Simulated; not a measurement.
# Ca2In4P4, r2SCAN: a self-consistent calculation at fixed positions

Program: an electronic-structure code (development build), plane waves with its own PAW datasets. The cell is strained, with displaced atoms. It was generated, and needn't be a real material.

## Input

Lengths are in Å, energies in eV and positions fractional. Keys for the starting density, mixing and convergence are left out.

```yaml
crystal:
  lattice:
    - [1.98596, 3.560727, 0.121004]
    - [-1.948658, 3.539191, 0.059006]
    - [0.26834, 0.449827, 18.435038]
  atoms:
    - { symbol: Ca, position: [0.012689, 0.022379, 0.482513] }
    - { symbol: Ca, position: [0.962764, 0.06034, 0.988954] }
    - { symbol: In, position: [0.706709, 0.645664, 0.328405] }
    - { symbol: In, position: [0.393436, 0.320629, 0.828272] }
    - { symbol: In, position: [0.654936, 0.643147, 0.161781] }
    - { symbol: In, position: [0.329344, 0.34828, 0.683168] }
    - { symbol: P, position: [0.444296, 0.189739, 0.394473] }
    - { symbol: P, position: [0.623643, 0.663141, 0.89239] }
    - { symbol: P, position: [0.360736, 0.333757, 0.099836] }
    - { symbol: P, position: [0.703033, 0.673306, 0.604255] }
kpoints:
  mp_grid: { grid: [5, 5, 1], shift: [0.5, 0.0, 0.5] }
magnetization:
  spin_polarized: false
scf:
  occupations: { method: cold, width: 0.1748 }
  lower_state_search: "off"
hamiltonian:
  pseudopotentials: { kind: paw }
  xc: r2scan
basis:
  ecutwfc: 500
```

## Result

- Free energy: -29132.7009 eV per cell, -2913.2701 eV per atom (its zero depends on the PAW datasets)
- Energy extrapolated to zero smearing: -29132.7016 eV per cell
- Valence electrons: 92
- k-points at the start of the run: 13
- Spin: not polarised

Electrons near each atom are the smooth valence density's integral over a sphere (radii in Å: Ca 1.40, In 1.40, P 1.39). The spheres may overlap, only waves up to 11 Å⁻¹ are summed, and the values aren't ionic charges.

| Atom | Electrons |
|---|---|
| Ca 1 | 8.45 |
| Ca 2 | 8.44 |
| In 3 | 11.55 |
| In 4 | 11.56 |
| In 5 | 11.46 |
| In 6 | 11.41 |
| P 7 | 4.80 |
| P 8 | 4.67 |
| P 9 | 4.58 |
| P 10 | 4.37 |

Long-wave Fourier components of the smooth valence density, as the integral over the cell of the density times exp(-iG·r), in electrons:

| h k l | d, Å | Re | Im |
|---|---|---|---|
| 0 0 1 | 18.411 | 1.56 | 0.59 |
| 0 0 2 | 9.206 | -4.21 | 3.61 |
| 0 0 3 | 6.137 | 0.01 | -5.49 |
| 0 0 4 | 4.603 | -12.6 | 4.02 |
| 0 0 5 | 3.682 | -3.70 | 2.03 |
| 1 1 0 | 3.547 | -5.99 | -1.25 |
| 1 1 1 | 3.515 | -18.9 | 1.49 |
| 1 0 0 | 3.454 | -11.8 | 4.74 |
| 1 1 -1 | 3.451 | 25.5 | -1.35 |
| 1 0 1 | 3.426 | 17.0 | -1.98 |
| 0 1 0 | 3.426 | -9.61 | -4.61 |
| 0 1 -1 | 3.369 | -21.4 | -1.55 |
| 0 1 1 | 3.367 | 16.9 | -2.02 |
| 1 1 2 | 3.366 | 16.8 | -2.57 |

This state isn't known to be the ground state.
